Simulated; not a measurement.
# Cu2O5C2H4, PBE: a self-consistent calculation at fixed positions

Program: an electronic-structure code (development build), plane waves with its own PAW datasets. The cell is a crystal's, with a point defect. It was generated, and needn't be a real material.

## Input

Lengths are in Å, energies in eV and positions fractional. Keys for the starting density, mixing and convergence are left out.

```yaml
crystal:
  lattice:
    - [3.302816, -0.000181, -0.003826]
    - [-0.00033, 6.015956, -0.004136]
    - [-1.5114, -0.004857, 7.196742]
  atoms:
    - { symbol: Cu, position: [0.500168, 0.500877, 0.500783] }
    - { symbol: Cu, position: [0.491492, 0.011548, 0.497974] }
    - { symbol: O, position: [0.095506, 0.748634, 0.431347] }
    - { symbol: O, position: [0.883159, 0.254093, 0.552416] }
    - { symbol: O, position: [0.424432, 0.447483, 0.231283] }
    - { symbol: O, position: [0.595186, 0.949291, 0.780572] }
    - { symbol: O, position: [0.41931, 0.061883, 0.221503] }
    - { symbol: C, position: [0.399778, 0.255536, 0.14674] }
    - { symbol: C, position: [0.583608, 0.751259, 0.841091] }
    - { symbol: H, position: [0.405811, 0.250407, 0.006862] }
    - { symbol: H, position: [0.612931, 0.755396, 0.005217] }
    - { symbol: H, position: [0.043074, 0.746593, 0.31327] }
    - { symbol: H, position: [0.946696, 0.248563, 0.683694] }
kpoints:
  mp_grid: { grid: [6, 3, 3], shift: [0.0, 0.0, 0.0] }
magnetization:
  spin_polarized: false
scf:
  occupations: { method: fermi_dirac }
  lower_state_search: "off"
hamiltonian:
  pseudopotentials: { kind: paw }
  xc: pbe
basis:
  ecutwfc: 420
```

## Result

- Free energy: -16646.1571 eV per cell, -1280.4736 eV per atom (its zero depends on the PAW datasets)
- Energy extrapolated to zero smearing: -16646.0962 eV per cell
- Valence electrons: 80
- k-points at the start of the run: 28
- Spin: not polarised

Electrons near each atom are the smooth valence density's integral over a sphere (radii in Å: Cu 1.40, O 0.95, C 1.06, H 0.66). The spheres may overlap, only waves up to 11 Å⁻¹ are summed, and the values aren't ionic charges.

| Atom | Electrons |
|---|---|
| Cu 1 | 18.65 |
| Cu 2 | 18.70 |
| O 3 | 5.93 |
| O 4 | 5.86 |
| O 5 | 5.88 |
| O 6 | 5.84 |
| O 7 | 5.90 |
| C 8 | 5.35 |
| C 9 | 4.35 |
| H 10 | 0.95 |
| H 11 | 0.74 |
| H 12 | 1.43 |
| H 13 | 1.12 |

Long-wave Fourier components of the smooth valence density, as its integral over the cell times exp(-iG·r), in electrons:

| h k l | d, Å | Re | Im |
|---|---|---|---|
| 0 0 1 | 7.195 | -38.6 | -6.35 |
| 0 1 0 | 6.016 | 4.77 | -3.25 |
| 0 1 -1 | 4.618 | 6.42 | -3.89 |
| 0 1 1 | 4.612 | -3.55 | 5.67 |
| 0 0 2 | 3.598 | 23.3 | -0.36 |
| 1 0 0 | 3.232 | -38.5 | -2.18 |
| 1 0 -1 | 3.206 | 28.6 | -3.77 |
| 0 1 -2 | 3.089 | 8.97 | -2.08 |
| 0 1 2 | 3.086 | -16.4 | 1.38 |
| 0 2 0 | 3.008 | 23.7 | 0.11 |
| 1 -1 0 | 2.847 | -3.52 | -1.34 |
| 1 1 0 | 2.846 | -2.72 | 4.17 |
| 1 1 -1 | 2.829 | -15.7 | 2.72 |
| 1 -1 -1 | 2.829 | 18.6 | 5.88 |

This state isn't known to be the ground state.
